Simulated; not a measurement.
# Cd2Pd6O8, r2SCAN: a self-consistent calculation at fixed positions

Program: an electronic-structure code (development build), plane waves with its own PAW datasets. The cell is strained, with displaced atoms. It was generated, and needn't be a real material.

## Input

Lengths are in Å, energies in eV and positions fractional. Keys for the starting density, mixing and convergence are left out.

```yaml
crystal:
  lattice:
    - [5.876229, -0.006303, -0.004869]
    - [-0.006303, 5.835999, -0.046668]
    - [-0.004869, -0.046668, 5.795156]
  atoms:
    - { symbol: Cd, position: [0.982835, 0.997333, 0.005925] }
    - { symbol: Cd, position: [0.504579, 0.499329, 0.496994] }
    - { symbol: Pd, position: [0.240028, 0.995214, 0.493867] }
    - { symbol: Pd, position: [0.510194, 0.751673, 0.016593] }
    - { symbol: Pd, position: [0.752236, 0.991004, 0.500471] }
    - { symbol: Pd, position: [0.492208, 0.244178, 0.999133] }
    - { symbol: Pd, position: [0.997163, 0.501301, 0.754223] }
    - { symbol: Pd, position: [0.996008, 0.499003, 0.249435] }
    - { symbol: O, position: [0.240918, 0.251192, 0.244854] }
    - { symbol: O, position: [0.259204, 0.749274, 0.745089] }
    - { symbol: O, position: [0.761466, 0.748678, 0.243509] }
    - { symbol: O, position: [0.748409, 0.24866, 0.759079] }
    - { symbol: O, position: [0.751027, 0.751095, 0.757246] }
    - { symbol: O, position: [0.753184, 0.253482, 0.249325] }
    - { symbol: O, position: [0.252416, 0.255266, 0.74828] }
    - { symbol: O, position: [0.25022, 0.757736, 0.243079] }
kpoints:
  mp_grid: { grid: [3, 3, 3], shift: [0.5, 0.5, 0.5] }
magnetization:
  spin_polarized: false
scf:
  occupations: { method: fermi_dirac, width: 0.052 }
  lower_state_search: "off"
hamiltonian:
  pseudopotentials: { kind: paw }
  xc: r2scan
basis:
  ecutwfc: 500
```

## Result

- Free energy: -62990.1780 eV per cell, -3936.8861 eV per atom (its zero depends on the PAW datasets)
- Energy extrapolated to zero smearing: -62990.1665 eV per cell
- Valence electrons: 196
- k-points at the start of the run: 14
- Spin: not polarised

Electrons near each atom are the smooth valence density's integral over a sphere (radii in Å: Cd 1.40, Pd 1.40, O 0.95). The spheres may overlap, only waves up to 11 Å⁻¹ are summed, and the values aren't ionic charges.

| Atom | Electrons |
|---|---|
| Cd 1 | 18.49 |
| Cd 2 | 18.44 |
| Pd 3 | 17.46 |
| Pd 4 | 17.52 |
| Pd 5 | 17.41 |
| Pd 6 | 17.47 |
| Pd 7 | 17.40 |
| Pd 8 | 17.52 |
| O 9 | 5.65 |
| O 10 | 5.61 |
| O 11 | 5.71 |
| O 12 | 5.64 |
| O 13 | 5.66 |
| O 14 | 5.64 |
| O 15 | 5.64 |
| O 16 | 5.67 |

Long-wave Fourier components of the smooth valence density, as its integral over the cell times exp(-iG·r), in electrons:

| h k l | d, Å | Re | Im |
|---|---|---|---|
| 1 0 0 | 5.876 | 1.57 | 3.33 |
| 0 1 0 | 5.835 | 0.66 | 1.60 |
| 0 0 1 | 5.795 | 1.40 | -3.07 |
| 0 1 -1 | 4.145 | 2.52 | 0.12 |
| 1 -1 0 | 4.145 | 5.84 | 0.32 |
| 1 1 0 | 4.136 | 1.94 | 0.80 |
| 1 0 -1 | 4.129 | 3.26 | 2.10 |
| 1 0 1 | 4.122 | 2.65 | 1.92 |
| 0 1 1 | 4.079 | 5.14 | -1.83 |
| 1 -1 1 | 3.388 | -0.45 | 0.82 |
| 1 1 -1 | 3.387 | -0.69 | 2.92 |
| 1 -1 -1 | 3.355 | -1.04 | 2.51 |
| 1 1 1 | 3.347 | -5.85 | 1.36 |
| 2 0 0 | 2.938 | 14.5 | 2.56 |

This state isn't known to be the ground state.
